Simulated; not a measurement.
# Cd4P6Br2, r2SCAN: a self-consistent calculation at fixed positions

Program: an electronic-structure code (development build), plane waves with its own PAW datasets. The cell is disordered. It was generated, and needn't be a real material.

## Input

Lengths are in Å, energies in eV and positions fractional. Keys for the starting density, mixing and convergence are left out.

```yaml
crystal:
  lattice:
    - [5.854691, -0.56014, -0.003418]
    - [1.709156, 5.691805, -0.314196]
    - [0.349201, 1.574916, 8.237326]
  atoms:
    - { symbol: Cd, position: [0.704373, 0.547054, 0.217071] }
    - { symbol: Cd, position: [0.680914, 0.481389, 0.870804] }
    - { symbol: Cd, position: [0.400303, 0.014367, 0.038433] }
    - { symbol: Cd, position: [0.311585, 0.944657, 0.48489] }
    - { symbol: P, position: [0.811789, 0.136123, 0.463089] }
    - { symbol: P, position: [0.387272, 0.325946, 0.652932] }
    - { symbol: P, position: [0.727384, 0.982354, 0.770911] }
    - { symbol: P, position: [0.716333, 0.573021, 0.54202] }
    - { symbol: P, position: [0.126263, 0.535366, 0.40513] }
    - { symbol: P, position: [0.246801, 0.483856, 0.109292] }
    - { symbol: Br, position: [0.177942, 0.753479, 0.818437] }
    - { symbol: Br, position: [0.90634, 0.983047, 0.137437] }
kpoints:
  mp_grid: { grid: [3, 3, 2], shift: [0.0, 0.0, 0.5] }
magnetization:
  spin_polarized: false
scf:
  occupations: { method: fermi_dirac }
  lower_state_search: "off"
hamiltonian:
  pseudopotentials: { kind: paw }
  xc: r2scan
basis:
  ecutwfc: 500
```

## Result

- Free energy: -43207.8336 eV per cell, -3600.6528 eV per atom (its zero depends on the PAW datasets)
- Energy extrapolated to zero smearing: -43207.7374 eV per cell
- Valence electrons: 124
- k-points at the start of the run: 9
- Spin: not polarised

Electrons near each atom are the smooth valence density's integral over a sphere (radii in Å: Cd 1.40, P 1.39, Br 1.40). The spheres may overlap, only waves up to 11 Å⁻¹ are summed, and the values aren't ionic charges.

| Atom | Electrons |
|---|---|
| Cd 1 | 18.59 |
| Cd 2 | 18.57 |
| Cd 3 | 18.53 |
| Cd 4 | 18.52 |
| P 5 | 4.02 |
| P 6 | 4.13 |
| P 7 | 4.09 |
| P 8 | 4.17 |
| P 9 | 4.11 |
| P 10 | 4.06 |
| Br 11 | 6.07 |
| Br 12 | 6.06 |

Long-wave Fourier components of the smooth valence density, as its integral over the cell times exp(-iG·r), in electrons:

| h k l | d, Å | Re | Im |
|---|---|---|---|
| 0 0 1 | 8.312 | 12.4 | -7.28 |
| 0 1 0 | 5.782 | -0.93 | 9.89 |
| 1 0 0 | 5.769 | -26.3 | 6.36 |
| 0 1 1 | 5.086 | -5.23 | -4.02 |
| 1 0 -1 | 4.749 | -12.1 | 16.7 |
| 1 0 1 | 4.729 | -8.16 | 12.5 |
| 1 1 0 | 4.547 | 0.38 | -40.4 |
| 0 1 -1 | 4.466 | -12.3 | -2.37 |
| 1 1 1 | 4.178 | -13.4 | 8.28 |
| 0 0 2 | 4.156 | 13.6 | 1.72 |
| 1 1 -1 | 3.824 | 5.39 | -10.6 |
| 1 -1 0 | 3.738 | -7.69 | -42.6 |
| 0 1 2 | 3.619 | 34.5 | -16.0 |
| 1 -1 -1 | 3.533 | 5.75 | -5.78 |

This state isn't known to be the ground state.
